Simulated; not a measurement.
# Cd2Se4Sn, PBE with spin-orbit coupling: a self-consistent calculation at fixed positions

Program: an electronic-structure code (development build), plane waves with its own PAW datasets. The cell is a known structure type with other elements put in, then strained and with its atoms displaced. It was generated, and needn't be a real material.

## Input

Lengths are in Å, energies in eV and positions fractional. Keys for the starting density, mixing and convergence are left out.

```yaml
crystal:
  lattice:
    - [0.039139, 5.666031, -0.000718]
    - [5.678649, 0.039139, -0.005687]
    - [2.864583, 2.853303, -5.618968]
  atoms:
    - { symbol: Cd, position: [0.501695, 0.512345, 0.002677] }
    - { symbol: Cd, position: [0.25454, 0.758531, 0.472687] }
    - { symbol: Se, position: [0.884639, 0.308935, 0.787226] }
    - { symbol: Se, position: [0.69265, 0.663912, 0.2229] }
    - { symbol: Se, position: [0.333423, 0.922181, 0.778322] }
    - { symbol: Se, position: [0.096429, 0.126259, 0.216076] }
    - { symbol: Sn, position: [0.784652, 0.262134, 0.471889] }
kpoints:
  mp_grid: { grid: [4, 4, 3], shift: [0.0, 0.5, 0.0] }
magnetization:
  noncollinear: true
  spin_orbit: true
scf:
  occupations: { method: gaussian, width: 0.0568 }
hamiltonian:
  pseudopotentials: { kind: paw_fr }
  xc: pbe
basis:
  ecutwfc: 420
```

## Result

- Free energy: -44420.0973 eV per cell, -6345.7282 eV per atom (its zero depends on the PAW datasets)
- Energy extrapolated to zero smearing: -44420.0973 eV per cell
- Valence electrons: 118
- k-points at the start of the run: 24
- Spin: spinor wavefunctions, with every site's spin moment under 0.01 μB

Electrons near each atom are the smooth valence density's integral over a sphere (radii in Å: Cd 1.40, Se 1.40, Sn 1.40). The spheres may overlap, only waves up to 11 Å⁻¹ are summed, and the values aren't ionic charges.

| Atom | Electrons |
|---|---|
| Cd 1 | 18.82 |
| Cd 2 | 18.76 |
| Se 3 | 15.00 |
| Se 4 | 15.13 |
| Se 5 | 14.96 |
| Se 6 | 15.21 |
| Sn 7 | 12.48 |

Long-wave Fourier components of the smooth valence density, as its integral over the cell times exp(-iG·r), in electrons:

| h k l | d, Å | Re | Im |
|---|---|---|---|
| 0 0 1 | 5.616 | 0.05 | -5.28 |
| 0 1 1 | 5.072 | -6.07 | -1.50 |
| 0 1 0 | 5.063 | -7.18 | 2.89 |
| 1 0 1 | 5.059 | -9.25 | 3.73 |
| 1 0 0 | 5.058 | -5.28 | -3.76 |
| 1 1 1 | 4.039 | -7.72 | -1.74 |
| 1 -1 0 | 3.983 | -6.82 | 1.22 |
| 1 1 2 | 3.281 | 39.5 | 45.0 |
| 1 1 0 | 3.276 | 35.0 | -47.6 |
| 1 -1 -1 | 3.251 | 35.6 | 38.3 |
| 1 -1 1 | 3.247 | 37.7 | -37.6 |
| 0 1 2 | 3.128 | -19.9 | 9.70 |
| 1 0 2 | 3.124 | -16.6 | -6.54 |
| 1 0 -1 | 3.123 | -18.4 | 8.66 |

This state isn't known to be the ground state.
